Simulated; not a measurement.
# TbGe2Co2, a composed functional: a self-consistent calculation at fixed positions

Program: an electronic-structure code (development build), plane waves with its own PAW datasets. The cell matches entry 1006158 of the Crystallography Open Database, at 1.002 times its volume per atom.

## Input

Lengths are in Å, energies in eV and positions fractional. Keys for the starting density, mixing and convergence are left out.

```yaml
crystal:
  lattice:
    - [-1.99244958, 1.99244958, 5.04679839]
    - [1.99244958, -1.99244958, 5.04679839]
    - [1.99244958, 1.99244958, -5.04679839]
  atoms:
    - { symbol: Tb, position: [0.0, 0.0, 0.0] }
    - { symbol: Ge, position: [0.3728, 0.3728, 0.0] }
    - { symbol: Ge, position: [0.6272, 0.6272, 0.0] }
    - { symbol: Co, position: [0.75, 0.25, 0.5] }
    - { symbol: Co, position: [0.25, 0.75, 0.5] }
kpoints:
  mp_grid: { grid: [5, 5, 6], shift: [0.5, 0.5, 0.0] }
magnetization:
  spin_polarized: false
scf:
  occupations: { method: fermi_dirac }
  lower_state_search: "off"
hamiltonian:
  pseudopotentials: { kind: paw }
  xc: { exchange: rpbe, correlation: lyp }
basis:
  ecutwfc: 420
```

## Result

- Free energy: -28807.8502 eV per cell, -5761.5700 eV per atom (its zero depends on the PAW datasets)
- Energy extrapolated to zero smearing: -28807.5133 eV per cell
- Valence electrons: 81
- k-points at the start of the run: 48
- Spin: not polarised

Electrons near each atom are the smooth valence density's integral over a sphere (radii in Å: Tb 1.40, Ge 1.40, Co 1.39). The spheres may overlap, only waves up to 11 Å⁻¹ are summed, and the values aren't ionic charges.

| Atom | Electrons |
|---|---|
| Tb 1 | 16.90 |
| Ge 2 | 13.43 |
| Ge 3 | 13.43 |
| Co 4 | 16.91 |
| Co 5 | 16.91 |

Long-wave Fourier components of the smooth valence density, as its integral over the cell times exp(-iG·r), in electrons:

| h k l | d, Å | Re | Im |
|---|---|---|---|
| 1 1 -1 | 5.047 | -15.5 | 0.00 |
| 0 1 0 | 3.707 | -1.63 | 0.00 |
| 0 1 -1 | 3.707 | -1.63 | 0.00 |
| 1 0 0 | 3.707 | -1.63 | 0.00 |
| 1 0 -1 | 3.707 | -1.63 | 0.00 |
| 0 0 1 | 2.818 | 5.28 | 0.00 |
| 1 -1 0 | 2.818 | 5.28 | 0.00 |
| 1 2 -2 | 2.571 | 23.2 | 0.00 |
| 1 2 -1 | 2.571 | 23.2 | 0.00 |
| 2 1 -2 | 2.571 | 23.2 | 0.00 |
| 2 1 -1 | 2.571 | 23.2 | 0.00 |
| 2 2 -2 | 2.523 | 15.3 | 0.00 |
| 0 2 -1 | 2.460 | 31.8 | 0.00 |
| 1 1 0 | 2.460 | 31.8 | 0.00 |

A later search on this cell and these settings reached a state 11 meV per atom lower, so the state above isn't the ground state.
